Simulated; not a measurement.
# Sb2Au2Na4, r2SCAN: a self-consistent calculation at fixed positions

Program: an electronic-structure code (development build), plane waves with its own PAW datasets. The cell is strained, with displaced atoms. It was generated, and needn't be a real material.

## Input

Lengths are in Å, energies in eV and positions fractional. Keys for the starting density, mixing and convergence are left out.

```yaml
crystal:
  lattice:
    - [4.741806, 3.836864, -0.010865]
    - [4.669878, -3.748604, 0.025084]
    - [-0.008951, 0.027768, -5.879455]
  atoms:
    - { symbol: Sb, position: [0.193308, 0.790964, 0.810256] }
    - { symbol: Sb, position: [0.781319, 0.259406, 0.22647] }
    - { symbol: Au, position: [0.51137, 0.551808, 0.008969] }
    - { symbol: Au, position: [0.491219, 0.47291, 0.525728] }
    - { symbol: Na, position: [0.719398, 0.986727, 0.731674] }
    - { symbol: Na, position: [0.325955, 0.024798, 0.220722] }
    - { symbol: Na, position: [0.96786, 0.643058, 0.202311] }
    - { symbol: Na, position: [0.973123, 0.354688, 0.773181] }
kpoints:
  mp_grid: { grid: [3, 3, 3], shift: [0.5, 0.5, 0.0] }
magnetization:
  spin_polarized: false
scf:
  occupations: { method: fermi_dirac, width: 0.0224 }
  lower_state_search: "off"
hamiltonian:
  pseudopotentials: { kind: paw }
  xc: r2scan
basis:
  ecutwfc: 500
```

## Result

- Free energy: -45282.7795 eV per cell, -5660.3474 eV per atom (its zero depends on the PAW datasets)
- Energy extrapolated to zero smearing: -45282.7795 eV per cell
- Valence electrons: 104
- k-points at the start of the run: 14
- Spin: not polarised

Electrons near each atom are the smooth valence density's integral over a sphere (radii in Å: Sb 1.40, Au 1.40, Na 1.40). The spheres may overlap, only waves up to 11 Å⁻¹ are summed, and the values aren't ionic charges.

| Atom | Electrons |
|---|---|
| Sb 1 | 13.32 |
| Sb 2 | 13.34 |
| Au 3 | 18.07 |
| Au 4 | 17.85 |
| Na 5 | 8.23 |
| Na 6 | 8.23 |
| Na 7 | 8.34 |
| Na 8 | 8.27 |

Long-wave Fourier components of the smooth valence density, as the integral over the cell of the density times exp(-iG·r), in electrons:

| h k l | d, Å | Re | Im |
|---|---|---|---|
| 1 0 0 | 5.960 | -15.6 | 4.54 |
| 0 0 1 | 5.879 | 11.0 | 1.33 |
| 0 1 0 | 5.851 | -23.6 | 1.45 |
| 1 1 0 | 4.705 | 36.6 | -5.03 |
| 1 0 1 | 4.197 | 11.8 | 0.37 |
| 1 0 -1 | 4.174 | -2.94 | -3.97 |
| 0 1 -1 | 4.167 | 10.7 | 8.34 |
| 0 1 1 | 4.128 | -10.9 | 11.9 |
| 1 -1 0 | 3.792 | -3.55 | -4.05 |
| 1 1 -1 | 3.679 | 8.26 | -14.9 |
| 1 1 1 | 3.668 | -4.21 | -4.42 |
| 1 -1 1 | 3.201 | -22.9 | 2.41 |
| 1 -1 -1 | 3.173 | 10.2 | -3.17 |
| 2 0 0 | 2.980 | 10.8 | 4.91 |

This state isn't known to be the ground state.
